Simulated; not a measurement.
# Mo6S8Eu, a composed functional: a self-consistent calculation at fixed positions

Program: an electronic-structure code (development build), plane waves with its own PAW datasets. The cell is strained, with displaced atoms. It was generated, and needn't be a real material.

## Input

Lengths are in Å, energies in eV and positions fractional. Keys for the starting density, mixing and convergence are left out.

```yaml
crystal:
  lattice:
    - [6.522345, 0.068635, -0.15454]
    - [0.155253, 6.947856, 0.067726]
    - [0.055983, 0.158656, 6.480791]
  atoms:
    - { symbol: Mo, position: [0.552477, 0.20968, 0.41982] }
    - { symbol: Mo, position: [0.443973, 0.792431, 0.575779] }
    - { symbol: S, position: [0.755385, 0.36781, 0.125023] }
    - { symbol: S, position: [0.265909, 0.643797, 0.844717] }
    - { symbol: S, position: [0.120729, 0.745973, 0.381476] }
    - { symbol: S, position: [0.860243, 0.252752, 0.630149] }
    - { symbol: S, position: [0.375171, 0.120786, 0.725502] }
    - { symbol: S, position: [0.627217, 0.899693, 0.273424] }
    - { symbol: S, position: [0.235591, 0.251019, 0.23569] }
    - { symbol: S, position: [0.768137, 0.77036, 0.763655] }
    - { symbol: Mo, position: [0.418511, 0.555989, 0.196175] }
    - { symbol: Mo, position: [0.57371, 0.42631, 0.793997] }
    - { symbol: Eu, position: [0.9727, 0.993228, 0.02148] }
    - { symbol: Mo, position: [0.251057, 0.422628, 0.552213] }
    - { symbol: Mo, position: [0.784997, 0.572673, 0.435996] }
kpoints:
  mp_grid: { grid: [3, 3, 3], shift: [0.5, 0.0, 0.5] }
magnetization:
  spin_polarized: false
scf:
  occupations: { method: cold, width: 0.1866 }
hamiltonian:
  pseudopotentials: { kind: paw }
  xc: { exchange: r2scan, correlation: pbesol }
basis:
  ecutwfc: 500
```

## Result

- Free energy: -45915.2256 eV per cell, -3061.0150 eV per atom (its zero depends on the PAW datasets)
- Energy extrapolated to zero smearing: -45915.2204 eV per cell
- Valence electrons: 149
- k-points at the start of the run: 14
- Spin: not polarised

Electrons near each atom are the smooth valence density's integral over a sphere (radii in Å: Mo 1.40, S 1.32, Eu 1.40). The spheres may overlap, only waves up to 11 Å⁻¹ are summed, and the values aren't ionic charges.

| Atom | Electrons |
|---|---|
| Mo 1 | 12.90 |
| Mo 2 | 12.81 |
| S 3 | 5.54 |
| S 4 | 5.63 |
| S 5 | 5.51 |
| S 6 | 5.50 |
| S 7 | 5.58 |
| S 8 | 5.55 |
| S 9 | 5.59 |
| S 10 | 5.47 |
| Mo 11 | 12.60 |
| Mo 12 | 12.71 |
| Eu 13 | 14.59 |
| Mo 14 | 12.85 |
| Mo 15 | 12.57 |

Long-wave Fourier components of the smooth valence density, as its integral over the cell times exp(-iG·r), in electrons:

| h k l | d, Å | Re | Im |
|---|---|---|---|
| 0 1 0 | 6.942 | -21.8 | -1.32 |
| 1 0 0 | 6.520 | -26.9 | 1.94 |
| 0 0 1 | 6.478 | -23.7 | -1.98 |
| 1 1 0 | 4.833 | 20.0 | 6.76 |
| 0 1 1 | 4.821 | 15.2 | -0.42 |
| 1 -1 0 | 4.676 | 16.9 | 0.35 |
| 0 1 -1 | 4.656 | 15.7 | 0.94 |
| 1 0 -1 | 4.633 | 18.0 | 6.28 |
| 1 0 1 | 4.559 | 20.3 | -0.17 |
| 1 1 1 | 3.897 | 30.0 | 1.63 |
| 1 -1 -1 | 3.856 | 18.0 | 4.02 |
| 1 1 -1 | 3.851 | 20.3 | -0.04 |
| 1 -1 1 | 3.730 | 19.4 | 1.16 |
| 0 2 0 | 3.471 | 4.99 | 3.58 |

This state isn't known to be the ground state.
